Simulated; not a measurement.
# Lu2Rh4, PBE: a self-consistent calculation at fixed positions

Program: an electronic-structure code (development build), plane waves with its own PAW datasets. The cell is a slab in vacuum. It was generated, and needn't be a real material.

## Input

Lengths are in Å, energies in eV and positions fractional. Keys for the starting density, mixing and convergence are left out.

```yaml
crystal:
  lattice:
    - [5.354302, 0.0, 0.0]
    - [2.737152, 4.566238, 0.0]
    - [0.0, 0.0, 19.46694803]
  atoms:
    - { symbol: Lu, position: [0.092762, 0.003075, 0.43663753] }
    - { symbol: Lu, position: [0.345454, 0.399508, 0.48842313] }
    - { symbol: Rh, position: [0.839402, 0.991666, 0.56336248], spin: 1.0 }
    - { symbol: Rh, position: [0.83268, 0.456299, 0.55988574], spin: 1.0 }
    - { symbol: Rh, position: [0.380927, 0.899382, 0.56276889], spin: 1.0 }
    - { symbol: Rh, position: [0.692354, 0.77553, 0.47928966], spin: 1.0 }
kpoints:
  mp_grid: { grid: [4, 4, 1], shift: [0.5, 0.5, 0.0] }
magnetization:
  spin_polarized: true
scf:
  occupations: { method: methfessel_paxton, width: 0.1125 }
hamiltonian:
  pseudopotentials: { kind: paw }
  xc: pbe
efield:
  axis: 3
  dipole_correction: true
basis:
  ecutwfc: 420
```

## Result

- Free energy: -55071.1253 eV per cell, -9178.5209 eV per atom (its zero depends on the PAW datasets)
- Energy extrapolated to zero smearing: -55071.1249 eV per cell
- Valence electrons: 118
- k-points at the start of the run: 8
- Spin: collinear
- Total spin moment of the cell: about -0.3 μB

Electrons near each atom are the smooth valence density's integral over a sphere (radii in Å: Lu 1.40, Rh 1.40). The spheres may overlap, only waves up to 11 Å⁻¹ are summed, and the values aren't ionic charges. The spin moments are the program's own, from other spheres that don't overlap.

| Atom | Electrons | Spin moment, μB |
|---|---|---|
| Lu 1 | 22.91 | -0.01 |
| Lu 2 | 22.95 | 0.00 |
| Rh 3 | 16.40 | -0.06 |
| Rh 4 | 16.70 | -0.05 |
| Rh 5 | 16.65 | 0.00 |
| Rh 6 | 17.05 | -0.05 |

Long-wave Fourier components of the smooth valence density, as the integral over the cell of the density times exp(-iG·r), in electrons:

| h k l | d, Å | Re | Im |
|---|---|---|---|
| 0 0 1 | 19.467 | -111 | 5.64 |
| 0 0 2 | 9.733 | 90.5 | -9.49 |
| 0 0 3 | 6.489 | -62.6 | 10.4 |
| 0 0 4 | 4.867 | 32.9 | -7.97 |
| 1 1 0 | 4.645 | 3.48 | -8.58 |
| 1 0 0 | 4.592 | 4.64 | -1.32 |
| 0 1 0 | 4.566 | 17.6 | 6.17 |
| 1 1 1 | 4.519 | -0.22 | 2.31 |
| 1 1 -1 | 4.519 | -4.29 | 10.9 |
| 1 0 1 | 4.470 | -12.2 | -2.05 |
| 1 0 -1 | 4.470 | 5.97 | 5.23 |
| 0 1 1 | 4.446 | -16.2 | -7.89 |
| 0 1 -1 | 4.446 | -13.7 | -3.27 |
| 1 1 2 | 4.192 | -4.95 | 6.42 |

This state isn't known to be the ground state.
